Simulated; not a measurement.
# Tl2Bi2S4, a composed functional: a self-consistent calculation at fixed positions

Program: an electronic-structure code (development build), plane waves with its own PAW datasets. The cell is a slab in vacuum. It was generated, and needn't be a real material.

## Input

Lengths are in Å, energies in eV and positions fractional. Keys for the starting density, mixing and convergence are left out.

```yaml
crystal:
  lattice:
    - [4.19529, 0.0, 0.0]
    - [1.977159, 3.536301, 0.0]
    - [0.0, 0.0, 22.044165]
  atoms:
    - { symbol: Tl, position: [0.347722, 0.40261, 0.13231] }
    - { symbol: Tl, position: [0.062774, 0.086503, 0.459308] }
    - { symbol: Bi, position: [0.775489, 0.827003, 0.278942] }
    - { symbol: Bi, position: [0.485058, 0.400259, 0.612083] }
    - { symbol: S, position: [0.008336, 0.143099, 0.218704] }
    - { symbol: S, position: [0.80303, 0.722138, 0.543661] }
    - { symbol: S, position: [0.762939, 0.73465, 0.028329] }
    - { symbol: S, position: [0.476302, 0.436497, 0.351933] }
kpoints:
  mp_grid: { grid: [5, 5, 1], shift: [0.0, 0.5, 0.0] }
magnetization:
  spin_polarized: false
scf:
  occupations: { method: fermi_dirac }
  lower_state_search: "off"
hamiltonian:
  pseudopotentials: { kind: paw }
  xc:
    exchange: { pbe: { weight: 1.0, kappa: 1.186, mu: 0.2055 } }
    correlation: pbesol
basis:
  ecutwfc: 420
```

## Result

- Free energy: -51301.4908 eV per cell, -6412.6864 eV per atom (its zero depends on the PAW datasets)
- Energy extrapolated to zero smearing: -51301.3611 eV per cell
- Valence electrons: 80
- k-points at the start of the run: 13
- Spin: not polarised

Electrons near each atom are the smooth valence density's integral over a sphere (radii in Å: Tl 1.40, Bi 1.40, S 1.32). The spheres may overlap, only waves up to 11 Å⁻¹ are summed, and the values aren't ionic charges.

| Atom | Electrons |
|---|---|
| Tl 1 | 11.15 |
| Tl 2 | 11.18 |
| Bi 3 | 12.78 |
| Bi 4 | 12.65 |
| S 5 | 5.44 |
| S 6 | 5.23 |
| S 7 | 4.83 |
| S 8 | 5.21 |

Long-wave Fourier components of the smooth valence density, as its integral over the cell times exp(-iG·r), in electrons:

| h k l | d, Å | Re | Im |
|---|---|---|---|
| 0 0 1 | 22.044 | -19.9 | -27.6 |
| 0 0 2 | 11.022 | 2.05 | -16.7 |
| 0 0 3 | 7.348 | -0.71 | 11.4 |
| 0 0 4 | 5.511 | -2.22 | -7.51 |
| 0 0 5 | 4.409 | -0.65 | -8.77 |
| 0 0 6 | 3.674 | -3.54 | 21.0 |
| 1 0 0 | 3.662 | -3.55 | 4.36 |
| 1 0 1 | 3.612 | 1.20 | -8.21 |
| 1 0 -1 | 3.612 | -4.79 | 4.23 |
| 1 1 0 | 3.554 | 2.67 | 12.6 |
| 0 1 0 | 3.536 | -4.75 | -3.51 |
| 1 1 1 | 3.509 | -5.46 | 9.85 |
| 1 1 -1 | 3.509 | -14.1 | -1.86 |
| 0 1 1 | 3.492 | -0.71 | -1.61 |

This state isn't known to be the ground state.
